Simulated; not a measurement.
# Ba, BLYP: a self-consistent calculation at fixed positions

Program: an electronic-structure code (development build), plane waves with its own PAW datasets. The system is an isolated atom, molecule or cluster in a periodic box.

## Input

Lengths are in Å, energies in eV and positions fractional. Keys for the starting density, mixing and convergence are left out.

```yaml
crystal:
  lattice:
    - [9.906526, 0.0, 0.0]
    - [0.0, 9.089668, 0.0]
    - [0.0, 0.0, 10.133945]
  atoms:
    - { symbol: Ba, position: [0.947384, 0.112099, 0.433413] }
kpoints:
  mp_grid: { grid: [1, 1, 1], shift: [0.0, 0.0, 0.0] }
magnetization:
  spin_polarized: false
scf:
  occupations: { method: gaussian, width: 0.0963 }
  lower_state_search: "off"
hamiltonian:
  pseudopotentials: { kind: paw }
  xc: blyp
basis:
  ecutwfc: 420
```

## Result

- Free energy: -5967.2660 eV per cell, -5967.2660 eV per atom (its zero depends on the PAW datasets)
- Energy extrapolated to zero smearing: -5967.2660 eV per cell
- Valence electrons: 10
- k-points at the start of the run: 1
- Spin: not polarised

Electrons near each atom are the smooth valence density's integral over a sphere (radii in Å: Ba 1.40). The spheres may overlap, only waves up to 11 Å⁻¹ are summed, and the values aren't ionic charges.

| Atom | Electrons |
|---|---|
| Ba 1 | 7.18 |

Long-wave Fourier components of the smooth valence density, as its integral over the cell times exp(-iG·r), in electrons:

| h k l | d, Å | Re | Im |
|---|---|---|---|
| 0 0 1 | 10.134 | -7.94 | -3.53 |
| 1 0 0 | 9.906 | 8.16 | 2.80 |
| 0 1 0 | 9.090 | 6.39 | -5.43 |
| 1 0 1 | 7.084 | -5.60 | -5.20 |
| 1 0 -1 | 7.084 | -7.61 | 0.67 |
| 0 1 1 | 6.766 | -7.15 | 2.10 |
| 0 1 -1 | 6.766 | -3.23 | 6.72 |
| 1 1 0 | 6.698 | 6.90 | -2.71 |
| 1 -1 0 | 6.698 | 3.79 | 6.37 |
| 1 1 1 | 5.588 | -6.67 | -0.30 |
| 1 1 -1 | 5.588 | -4.69 | 4.75 |
| 1 -1 1 | 5.588 | -0.78 | -6.63 |
| 1 -1 -1 | 5.588 | -5.44 | -3.86 |
| 0 0 2 | 5.067 | 4.20 | 4.65 |

This state isn't known to be the ground state.
